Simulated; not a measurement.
# Rb2PtCl6, LDA: a self-consistent calculation at fixed positions

Program: an electronic-structure code (development build), plane waves with its own PAW datasets. The cell matches entry 1010398 of the Crystallography Open Database, at 1.048 times its volume per atom.

## Input

Lengths are in Å, energies in eV and positions fractional. Keys for the starting density, mixing and convergence are left out.

```yaml
crystal:
  lattice:
    - [0.0, 5.019589, 5.019589]
    - [5.019589, 0.0, 5.019589]
    - [5.019589, 5.019589, 0.0]
  atoms:
    - { symbol: Rb, position: [0.25, 0.25, 0.25] }
    - { symbol: Rb, position: [0.75, 0.75, 0.75] }
    - { symbol: Pt, position: [0.0, 0.0, 0.0] }
    - { symbol: Cl, position: [0.76, 0.24, 0.24] }
    - { symbol: Cl, position: [0.24, 0.76, 0.24] }
    - { symbol: Cl, position: [0.24, 0.76, 0.76] }
    - { symbol: Cl, position: [0.76, 0.24, 0.76] }
    - { symbol: Cl, position: [0.24, 0.24, 0.76] }
    - { symbol: Cl, position: [0.76, 0.76, 0.24] }
kpoints:
  mp_grid: { grid: [3, 3, 3], shift: [0.0, 0.0, 0.0] }
magnetization:
  spin_polarized: false
scf:
  occupations: { method: methfessel_paxton, width: 0.0795 }
  lower_state_search: "off"
hamiltonian:
  pseudopotentials: { kind: paw }
  xc: lda
basis:
  ecutwfc: 420
```

## Result

- Free energy: -24861.7305 eV per cell, -2762.4145 eV per atom (its zero depends on the PAW datasets)
- Energy extrapolated to zero smearing: -24861.7305 eV per cell
- Valence electrons: 78
- k-points at the start of the run: 4
- Spin: not polarised

Electrons near each atom are the smooth valence density's integral over a sphere (radii in Å: Rb 1.40, Pt 1.40, Cl 1.28). The spheres may overlap, only waves up to 11 Å⁻¹ are summed, and the values aren't ionic charges.

| Atom | Electrons |
|---|---|
| Rb 1 | 7.42 |
| Rb 2 | 7.42 |
| Pt 3 | 16.91 |
| Cl 4 | 6.14 |
| Cl 5 | 6.14 |
| Cl 6 | 6.14 |
| Cl 7 | 6.14 |
| Cl 8 | 6.14 |
| Cl 9 | 6.14 |

Long-wave Fourier components of the smooth valence density, as its integral over the cell times exp(-iG·r), in electrons:

| h k l | d, Å | Re | Im |
|---|---|---|---|
| 0 0 1 | 5.796 | 17.6 | 0.00 |
| 0 1 0 | 5.796 | 17.6 | 0.00 |
| 1 0 0 | 5.796 | 17.6 | 0.00 |
| 1 1 1 | 5.796 | 17.6 | 0.00 |
| 0 1 1 | 5.020 | 12.6 | 0.00 |
| 1 0 1 | 5.020 | 12.6 | 0.00 |
| 1 1 0 | 5.020 | 12.6 | 0.00 |
| 0 1 -1 | 3.549 | 13.7 | 0.00 |
| 1 0 -1 | 3.549 | 13.7 | 0.00 |
| 1 1 2 | 3.549 | 13.7 | 0.00 |
| 1 -1 0 | 3.549 | 13.7 | 0.00 |
| 1 2 1 | 3.549 | 13.7 | 0.00 |
| 2 1 1 | 3.549 | 13.7 | 0.00 |
| 0 1 2 | 3.027 | 10.3 | 0.00 |

This state isn't known to be the ground state.
